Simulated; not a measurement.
# Cs2Pb2F6, a composed functional: a self-consistent calculation at fixed positions

Program: an electronic-structure code (development build), plane waves with its own PAW datasets. The cell is a slab in vacuum. It was generated, and needn't be a real material.

## Input

Lengths are in Å, energies in eV and positions fractional. Keys for the starting density, mixing and convergence are left out.

```yaml
crystal:
  lattice:
    - [6.742292, 0.0, 0.0]
    - [3.204354, -5.902803, 0.0]
    - [0.0, 0.0, 13.049143]
  atoms:
    - { symbol: Cs, position: [0.501673, 0.530115, 0.364154] }
    - { symbol: Cs, position: [0.84263, 0.854285, 0.149672] }
    - { symbol: Pb, position: [0.183055, 0.197891, 0.263319] }
    - { symbol: Pb, position: [0.533395, 0.515785, 0.050492] }
    - { symbol: F, position: [0.87543, 0.377684, 0.124067] }
    - { symbol: F, position: [0.404249, 0.817696, 0.171392] }
    - { symbol: F, position: [0.97739, 0.068992, 0.381488] }
    - { symbol: F, position: [0.041249, 0.53461, 0.34634] }
    - { symbol: F, position: [0.474331, 0.073301, 0.382986] }
    - { symbol: F, position: [0.397961, 0.318365, 0.171012] }
kpoints:
  mp_grid: { grid: [3, 3, 1], shift: [0.0, 0.0, 0.0] }
magnetization:
  spin_polarized: false
scf:
  occupations: { method: cold, width: 0.0543 }
  lower_state_search: "off"
hamiltonian:
  pseudopotentials: { kind: paw }
  xc: { exchange: pbe, correlation: lda }
basis:
  ecutwfc: 420
```

## Result

- Free energy: -40387.9187 eV per cell, -4038.7919 eV per atom (its zero depends on the PAW datasets)
- Energy extrapolated to zero smearing: -40387.9187 eV per cell
- Valence electrons: 88
- k-points at the start of the run: 5
- Spin: not polarised

Electrons near each atom are the smooth valence density's integral over a sphere (radii in Å: Cs 1.40, Pb 1.40, F 0.96). The spheres may overlap, only waves up to 11 Å⁻¹ are summed, and the values aren't ionic charges.

| Atom | Electrons |
|---|---|
| Cs 1 | 6.68 |
| Cs 2 | 6.67 |
| Pb 3 | 11.85 |
| Pb 4 | 11.78 |
| F 5 | 6.66 |
| F 6 | 6.66 |
| F 7 | 6.61 |
| F 8 | 6.66 |
| F 9 | 6.64 |
| F 10 | 6.67 |

Long-wave Fourier components of the smooth valence density, as its integral over the cell times exp(-iG·r), in electrons:

| h k l | d, Å | Re | Im |
|---|---|---|---|
| 0 0 1 | 13.049 | 7.72 | -63.0 |
| 0 0 2 | 6.525 | -13.6 | -2.78 |
| 1 0 0 | 5.926 | -8.80 | -7.56 |
| 0 1 0 | 5.903 | -9.08 | -12.4 |
| 1 1 0 | 5.783 | 0.18 | -9.95 |
| 1 0 1 | 5.395 | -20.2 | 8.10 |
| 1 0 -1 | 5.395 | 0.04 | 5.03 |
| 0 1 1 | 5.378 | -24.4 | 6.02 |
| 0 1 -1 | 5.378 | -2.08 | 2.16 |
| 1 1 1 | 5.287 | 1.75 | 1.97 |
| 1 1 -1 | 5.287 | 15.5 | -11.9 |
| 1 0 2 | 4.386 | -1.91 | 22.5 |
| 1 0 -2 | 4.386 | -15.1 | 5.40 |
| 0 1 2 | 4.377 | -3.32 | 16.1 |

This state isn't known to be the ground state.
